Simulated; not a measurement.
# PtY, r2SCAN: a self-consistent calculation at fixed positions

Program: an electronic-structure code (development build), plane waves with its own PAW datasets. The cell is a known structure type with other elements put in, at an estimated volume. It was generated, and needn't be a real material.

## Input

Lengths are in Å, energies in eV and positions fractional. Keys for the starting density, mixing and convergence are left out.

```yaml
crystal:
  lattice:
    - [3.617677, 0.0, 0.0]
    - [0.0, 3.617677, 0.0]
    - [0.0, 0.0, 3.617677]
  atoms:
    - { symbol: Pt, position: [0.5, 0.5, 0.5] }
    - { symbol: "Y", position: [0.0, 0.0, 0.0] }
kpoints:
  mp_grid: { grid: [5, 5, 5], shift: [0.0, 0.0, 0.0] }
magnetization:
  spin_polarized: false
scf:
  occupations: { method: fermi_dirac }
  lower_state_search: "off"
hamiltonian:
  pseudopotentials: { kind: paw }
  xc: r2scan
basis:
  ecutwfc: 500
```

## Result

- Free energy: -16398.8304 eV per cell, -8199.4152 eV per atom (its zero depends on the PAW datasets)
- Energy extrapolated to zero smearing: -16398.8057 eV per cell
- Valence electrons: 29
- k-points at the start of the run: 10
- Spin: not polarised

Electrons near each atom are the smooth valence density's integral over a sphere (radii in Å: Pt 1.40, Y 1.40). The spheres may overlap, only waves up to 11 Å⁻¹ are summed, and the values aren't ionic charges.

| Atom | Electrons |
|---|---|
| Pt 1 | 16.92 |
| Y 2 | 8.75 |

Long-wave Fourier components of the smooth valence density, as the integral over the cell of the density times exp(-iG·r), in electrons:

| h k l | d, Å | Re | Im |
|---|---|---|---|
| 0 0 1 | 3.618 | -6.43 | 0.00 |
| 0 1 0 | 3.618 | -6.43 | 0.00 |
| 1 0 0 | 3.618 | -6.43 | 0.00 |
| 0 1 1 | 2.558 | 13.4 | 0.00 |
| 0 1 -1 | 2.558 | 13.4 | 0.00 |
| 1 0 1 | 2.558 | 13.4 | 0.00 |
| 1 0 -1 | 2.558 | 13.4 | 0.00 |
| 1 1 0 | 2.558 | 13.4 | 0.00 |
| 1 -1 0 | 2.558 | 13.4 | 0.00 |
| 1 1 1 | 2.089 | -3.64 | 0.00 |
| 1 1 -1 | 2.089 | -3.64 | 0.00 |
| 1 -1 1 | 2.089 | -3.64 | 0.00 |
| 1 -1 -1 | 2.089 | -3.64 | 0.00 |
| 0 0 2 | 1.809 | 7.49 | 0.00 |

This state isn't known to be the ground state.
